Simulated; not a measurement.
# Si4Hf2, revPBE: a self-consistent calculation at fixed positions

Program: an electronic-structure code (development build), plane waves with its own PAW datasets. The cell matches entry 1538646 of the Crystallography Open Database, at 1.045 times its volume per atom.

## Input

Lengths are in Å, energies in eV and positions fractional. Keys for the starting density, mixing and convergence are left out.

```yaml
crystal:
  lattice:
    - [3.726159, 0.0, 0.0]
    - [1.863079, -7.392447, 0.0]
    - [0.0, 0.0, -3.694702]
  atoms:
    - { symbol: Si, position: [0.441, 0.118, 0.75] }
    - { symbol: Si, position: [0.559, 0.882, 0.25] }
    - { symbol: Hf, position: [0.106, 0.788, 0.75] }
    - { symbol: Hf, position: [0.894, 0.212, 0.25] }
    - { symbol: Si, position: [0.75, 0.5, 0.75] }
    - { symbol: Si, position: [0.25, 0.5, 0.25] }
kpoints:
  mp_grid: { grid: [5, 3, 5], shift: [0.0, 0.5, 0.5] }
magnetization:
  spin_polarized: false
scf:
  occupations: { method: fermi_dirac, width: 0.0821 }
  lower_state_search: "off"
hamiltonian:
  pseudopotentials: { kind: paw }
  xc: revpbe
basis:
  ecutwfc: 420
```

## Result

- Free energy: -34015.6578 eV per cell, -5669.2763 eV per atom (its zero depends on the PAW datasets)
- Energy extrapolated to zero smearing: -34015.6352 eV per cell
- Valence electrons: 68
- k-points at the start of the run: 24
- Spin: not polarised

Electrons near each atom are the smooth valence density's integral over a sphere (radii in Å: Si 1.40, Hf 1.40). The spheres may overlap, only waves up to 11 Å⁻¹ are summed, and the values aren't ionic charges.

| Atom | Electrons |
|---|---|
| Si 1 | 3.54 |
| Si 2 | 3.54 |
| Hf 3 | 24.11 |
| Hf 4 | 24.11 |
| Si 5 | 3.42 |
| Si 6 | 3.42 |

Long-wave Fourier components of the smooth valence density, as its integral over the cell times exp(-iG·r), in electrons:

| h k l | d, Å | Re | Im |
|---|---|---|---|
| 0 1 0 | 7.392 | 9.64 | 0.00 |
| 0 2 0 | 3.696 | -31.2 | 0.00 |
| 1 0 0 | 3.613 | 27.4 | 0.00 |
| 1 1 0 | 3.613 | 27.4 | 0.00 |
| 0 1 1 | 3.305 | -34.0 | 0.00 |
| 0 1 -1 | 3.305 | 34.0 | 0.00 |
| 1 2 0 | 2.972 | -15.3 | 0.00 |
| 1 -1 0 | 2.972 | -15.3 | 0.00 |
| 0 2 1 | 2.613 | -13.0 | 0.00 |
| 0 2 -1 | 2.613 | 13.0 | 0.00 |
| 1 0 1 | 2.583 | 18.4 | 0.00 |
| 1 0 -1 | 2.583 | -18.4 | 0.00 |
| 1 1 1 | 2.583 | -18.4 | 0.00 |
| 1 1 -1 | 2.583 | 18.4 | 0.00 |

This state isn't known to be the ground state.
